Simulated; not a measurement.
# Ni4Si2O8, PBE +U: a self-consistent calculation at fixed positions

Program: an electronic-structure code (development build), plane waves with its own PAW datasets. The cell matches entry 9005819 of the Crystallography Open Database, at 1.006 times its volume per atom.

## Input

Lengths are in Å, energies in eV and positions fractional. Keys for the starting density, mixing and convergence are left out.

```yaml
crystal:
  lattice:
    - [0.0, 4.04496729, 4.04496729]
    - [4.04496729, 0.0, 4.04496729]
    - [4.04496729, 4.04496729, 0.0]
  atoms:
    - { symbol: Ni, position: [0.625, 0.625, 0.625] }
    - { symbol: Ni, position: [0.125, 0.625, 0.625] }
    - { symbol: Ni, position: [0.625, 0.625, 0.125] }
    - { symbol: Ni, position: [0.625, 0.125, 0.625] }
    - { symbol: Si, position: [0.0, 0.0, 0.0] }
    - { symbol: Si, position: [0.25, 0.25, 0.25] }
    - { symbol: O, position: [0.3687, 0.3687, 0.3687] }
    - { symbol: O, position: [0.3561, 0.8813, 0.8813] }
    - { symbol: O, position: [0.3687, 0.3687, 0.8939] }
    - { symbol: O, position: [0.8813, 0.3561, 0.8813] }
    - { symbol: O, position: [0.8939, 0.3687, 0.3687] }
    - { symbol: O, position: [0.8813, 0.8813, 0.8813] }
    - { symbol: O, position: [0.3687, 0.8939, 0.3687] }
    - { symbol: O, position: [0.8813, 0.8813, 0.3561] }
  symmetry: { detect: false, time_reversal: true }
kpoints:
  mp_grid: { grid: [4, 4, 4], shift: [0.0, 0.0, 0.0] }
magnetization:
  spin_polarized: true
scf:
  occupations: { method: methfessel_paxton, width: 0.0599 }
  lower_state_search: "off"
hamiltonian:
  pseudopotentials: { kind: paw }
  xc: pbe
  hubbard:
    projectors: all-electron-ortho-atomic
    sites: [{ species: Ni, l: d, u_eff: 4.23 }]
basis:
  ecutwfc: 420
```

## Result

- Free energy: -29168.2579 eV per cell, -2083.4470 eV per atom (its zero depends on the PAW datasets)
- Energy extrapolated to zero smearing: -29168.2579 eV per cell
- Valence electrons: 128
- k-points at the start of the run: 36
- Spin: collinear
- Total spin moment of the cell: about -8.0 μB

Electrons near each atom are the smooth valence density's integral over a sphere (radii in Å: Ni 1.38, Si 1.40, O 0.95). The spheres may overlap, only waves up to 11 Å⁻¹ are summed, and the values aren't ionic charges. The spin moments are the program's own, from other spheres that don't overlap.

| Atom | Electrons | Spin moment, μB |
|---|---|---|
| Ni 1 | 17.58 | -1.67 |
| Ni 2 | 17.58 | -1.67 |
| Ni 3 | 17.58 | -1.67 |
| Ni 4 | 17.58 | -1.67 |
| Si 5 | 6.59 | -0.01 |
| Si 6 | 6.59 | -0.01 |
| O 7 | 5.86 | -0.12 |
| O 8 | 5.86 | -0.12 |
| O 9 | 5.86 | -0.12 |
| O 10 | 5.86 | -0.12 |
| O 11 | 5.86 | -0.12 |
| O 12 | 5.86 | -0.12 |
| O 13 | 5.86 | -0.12 |
| O 14 | 5.86 | -0.12 |

Long-wave Fourier components of the smooth valence density, as its integral over the cell times exp(-iG·r), in electrons:

| h k l | d, Å | Re | Im |
|---|---|---|---|
| 0 0 1 | 4.671 | -18.2 | 18.2 |
| 0 1 0 | 4.671 | -18.2 | 18.2 |
| 1 0 0 | 4.671 | -18.2 | 18.2 |
| 1 1 1 | 4.671 | -18.2 | -18.2 |
| 0 1 -1 | 2.860 | 1.70 | 0.00 |
| 1 0 -1 | 2.860 | 1.70 | 0.00 |
| 1 1 2 | 2.860 | 1.70 | 0.00 |
| 1 2 1 | 2.860 | 1.70 | 0.00 |
| 1 -1 0 | 2.860 | 1.70 | 0.00 |
| 2 1 1 | 2.860 | 1.70 | 0.00 |
| 0 1 2 | 2.439 | 17.9 | 17.9 |
| 0 2 1 | 2.439 | 17.9 | 17.9 |
| 1 0 2 | 2.439 | 17.9 | 17.9 |
| 1 1 -1 | 2.439 | 17.9 | -17.9 |

This state isn't known to be the ground state.
